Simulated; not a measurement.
# Yb2Zn2Sn2, PBE: a self-consistent calculation at fixed positions

Program: an electronic-structure code (development build), plane waves with its own PAW datasets. The cell is strained, with displaced atoms. It was generated, and needn't be a real material.

## Input

Lengths are in Å, energies in eV and positions fractional. Keys for the starting density, mixing and convergence are left out.

```yaml
crystal:
  lattice:
    - [2.233783, 3.865585, 0.000929]
    - [-2.325263, 3.918401, 0.078098]
    - [-0.124094, 0.073371, 7.131679]
  atoms:
    - { symbol: Yb, position: [0.970428, 0.984169, 0.264273] }
    - { symbol: Yb, position: [0.07598, 0.944295, 0.705765] }
    - { symbol: Zn, position: [0.34039, 0.313922, 0.03631] }
    - { symbol: Zn, position: [0.641859, 0.745157, 0.532541] }
    - { symbol: Sn, position: [0.339815, 0.261151, 0.42495] }
    - { symbol: Sn, position: [0.701425, 0.565611, 0.969192] }
kpoints:
  mp_grid: { grid: [5, 5, 3], shift: [0.5, 0.5, 0.5] }
magnetization:
  spin_polarized: false
scf:
  occupations: { method: fermi_dirac, width: 0.018 }
  lower_state_search: "off"
hamiltonian:
  pseudopotentials: { kind: paw }
  xc: pbe
basis:
  ecutwfc: 420
```

## Result

- Free energy: -46276.3545 eV per cell, -7712.7257 eV per atom (its zero depends on the PAW datasets)
- Energy extrapolated to zero smearing: -46276.3535 eV per cell
- Valence electrons: 100
- k-points at the start of the run: 38
- Spin: not polarised

Electrons near each atom are the smooth valence density's integral over a sphere (radii in Å: Yb 1.40, Zn 1.40, Sn 1.40). The spheres may overlap, only waves up to 11 Å⁻¹ are summed, and the values aren't ionic charges.

| Atom | Electrons |
|---|---|
| Yb 1 | 22.29 |
| Yb 2 | 22.18 |
| Zn 3 | 11.48 |
| Zn 4 | 11.73 |
| Sn 5 | 12.76 |
| Sn 6 | 12.49 |

Long-wave Fourier components of the smooth valence density, as its integral over the cell times exp(-iG·r), in electrons:

| h k l | d, Å | Re | Im |
|---|---|---|---|
| 0 0 1 | 7.128 | -6.99 | -4.31 |
| 0 1 0 | 3.971 | 22.6 | 3.11 |
| 1 0 0 | 3.893 | 15.6 | -4.68 |
| 1 1 0 | 3.891 | 14.9 | 0.54 |
| 0 0 2 | 3.564 | -2.13 | -2.88 |
| 0 1 1 | 3.529 | -30.2 | -9.32 |
| 1 0 -1 | 3.445 | -6.18 | 3.68 |
| 1 1 1 | 3.444 | 15.2 | 2.34 |
| 0 1 -1 | 3.412 | -4.28 | -4.96 |
| 1 0 1 | 3.390 | -0.65 | 2.38 |
| 1 1 -1 | 3.387 | -13.2 | -3.30 |
| 0 1 2 | 2.706 | -29.6 | -13.3 |
| 1 1 2 | 2.654 | -42.4 | -11.7 |
| 1 0 -2 | 2.654 | -36.4 | 10.2 |

This state isn't known to be the ground state.
